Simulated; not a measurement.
# Se2Ni2, a composed functional: a self-consistent calculation at fixed positions

Program: an electronic-structure code (development build), plane waves with its own PAW datasets. The cell is a known structure type with other elements put in, at an estimated volume. It was generated, and needn't be a real material.

## Input

Lengths are in Å, energies in eV and positions fractional. Keys for the starting density, mixing and convergence are left out.

```yaml
crystal:
  lattice:
    - [1.74773, 3.027156, 0.0]
    - [-1.74773, 3.027156, 0.0]
    - [0.0, 0.0, 5.861616]
  atoms:
    - { symbol: Se, position: [0.0, 0.0, 0.0], spin: 0.0 }
    - { symbol: Se, position: [0.0, 0.0, 0.5], spin: 0.0 }
    - { symbol: Ni, position: [0.3333, 0.3334, 0.25], spin: 2.0 }
    - { symbol: Ni, position: [0.6666, 0.6667, 0.75], spin: -2.0 }
kpoints:
  mp_grid: { grid: [6, 6, 3], shift: [0, 0, 0] }
magnetization:
  spin_polarized: true
scf:
  occupations: { method: cold, width: 0.0326 }
hamiltonian:
  pseudopotentials: { kind: paw }
  xc:
    exchange: pbe
    correlation: pbe
    exx: { coeff: 0.157, omega: 0.252 }
basis:
  ecutwfc: 420
```

## Result

- Free energy: -22616.5219 eV per cell, -5654.1305 eV per atom (its zero depends on the PAW datasets)
- Energy extrapolated to zero smearing: -22616.5220 eV per cell
- Valence electrons: 68
- k-points at the start of the run: 40
- Spin: collinear
- Total spin moment of the cell: about 0.0 μB

Electrons near each atom are the smooth valence density's integral over a sphere (radii in Å: Se 1.40, Ni 1.38). The spheres may overlap, only waves up to 11 Å⁻¹ are summed, and the values aren't ionic charges. The spin moments are the program's own, from other spheres that don't overlap.

| Atom | Electrons | Spin moment, μB |
|---|---|---|
| Se 1 | 15.18 | 0.00 |
| Se 2 | 15.18 | 0.00 |
| Ni 3 | 17.62 | 0.79 |
| Ni 4 | 17.61 | -0.81 |

Long-wave Fourier components of the smooth valence density, as its integral over the cell times exp(-iG·r), in electrons:

| h k l | d, Å | Re | Im |
|---|---|---|---|
| 0 1 0 | 3.027 | 8.13 | 0.00 |
| 1 0 0 | 3.027 | 8.13 | 0.00 |
| 1 1 0 | 3.027 | 8.14 | 0.01 |
| 0 0 2 | 2.931 | -5.53 | 0.00 |
| 0 1 1 | 2.690 | -22.3 | 0.01 |
| 0 1 -1 | 2.690 | 22.3 | -0.01 |
| 1 0 1 | 2.690 | -22.3 | -0.01 |
| 1 0 -1 | 2.690 | 22.3 | 0.01 |
| 1 1 1 | 2.690 | 22.3 | 0.01 |
| 1 1 -1 | 2.690 | -22.3 | -0.01 |
| 0 1 2 | 2.106 | 27.3 | 0.00 |
| 0 1 -2 | 2.106 | 27.3 | 0.00 |
| 1 0 2 | 2.106 | 27.3 | 0.00 |
| 1 0 -2 | 2.106 | 27.3 | 0.00 |

This state isn't known to be the ground state.
